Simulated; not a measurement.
# La3Br3Ga, PBE: a self-consistent calculation at fixed positions

Program: an electronic-structure code (development build), plane waves with its own PAW datasets. The cell is strained, with displaced atoms. It was generated, and needn't be a real material.

## Input

Lengths are in Å, energies in eV and positions fractional. Keys for the starting density, mixing and convergence are left out.

```yaml
crystal:
  lattice:
    - [6.105576, -0.051978, -0.076544]
    - [-0.051978, 6.25916, 0.024595]
    - [-0.076544, 0.024595, 6.282119]
  atoms:
    - { symbol: La, position: [0.493185, 0.486009, 0.007116] }
    - { symbol: La, position: [0.022641, 0.493394, 0.489707] }
    - { symbol: La, position: [0.49444, 0.985331, 0.476656] }
    - { symbol: Br, position: [0.513815, 0.018724, 0.990159] }
    - { symbol: Br, position: [0.003421, 0.535145, 0.030799] }
    - { symbol: Br, position: [0.001951, 0.004429, 0.51926] }
    - { symbol: Ga, position: [0.503919, 0.526659, 0.476705] }
kpoints:
  mp_grid: { grid: [3, 3, 3], shift: [0.5, 0.0, 0.5] }
magnetization:
  spin_polarized: false
scf:
  occupations: { method: fermi_dirac }
  lower_state_search: "off"
hamiltonian:
  pseudopotentials: { kind: paw }
  xc: pbe
basis:
  ecutwfc: 420
```

## Result

- Free energy: -30892.2410 eV per cell, -4413.1773 eV per atom (its zero depends on the PAW datasets)
- Energy extrapolated to zero smearing: -30892.1929 eV per cell
- Valence electrons: 67
- k-points at the start of the run: 14
- Spin: not polarised

Electrons near each atom are the smooth valence density's integral over a sphere (radii in Å: La 1.40, Br 1.40, Ga 1.40). The spheres may overlap, only waves up to 11 Å⁻¹ are summed, and the values aren't ionic charges.

| Atom | Electrons |
|---|---|
| La 1 | 8.19 |
| La 2 | 8.20 |
| La 3 | 8.19 |
| Br 4 | 6.13 |
| Br 5 | 6.14 |
| Br 6 | 6.13 |
| Ga 7 | 12.11 |

Long-wave Fourier components of the smooth valence density, as its integral over the cell times exp(-iG·r), in electrons:

| h k l | d, Å | Re | Im |
|---|---|---|---|
| 0 0 1 | 6.280 | -14.5 | -3.99 |
| 0 1 0 | 6.258 | -14.4 | 2.12 |
| 1 0 0 | 6.104 | -14.6 | -1.24 |
| 0 1 1 | 4.450 | 0.41 | 1.00 |
| 1 0 -1 | 4.432 | -0.17 | -0.82 |
| 0 1 -1 | 4.417 | -0.62 | -5.25 |
| 1 -1 0 | 4.406 | 0.00 | 1.84 |
| 1 1 0 | 4.334 | 0.06 | 0.49 |
| 1 0 1 | 4.324 | -0.20 | 2.76 |
| 1 -1 -1 | 3.647 | -5.68 | -4.28 |
| 1 1 -1 | 3.587 | -5.17 | 4.15 |
| 1 -1 1 | 3.569 | -5.36 | -3.44 |
| 1 1 1 | 3.547 | -5.48 | 4.86 |
| 0 0 2 | 3.140 | 30.5 | 2.65 |

This state isn't known to be the ground state.
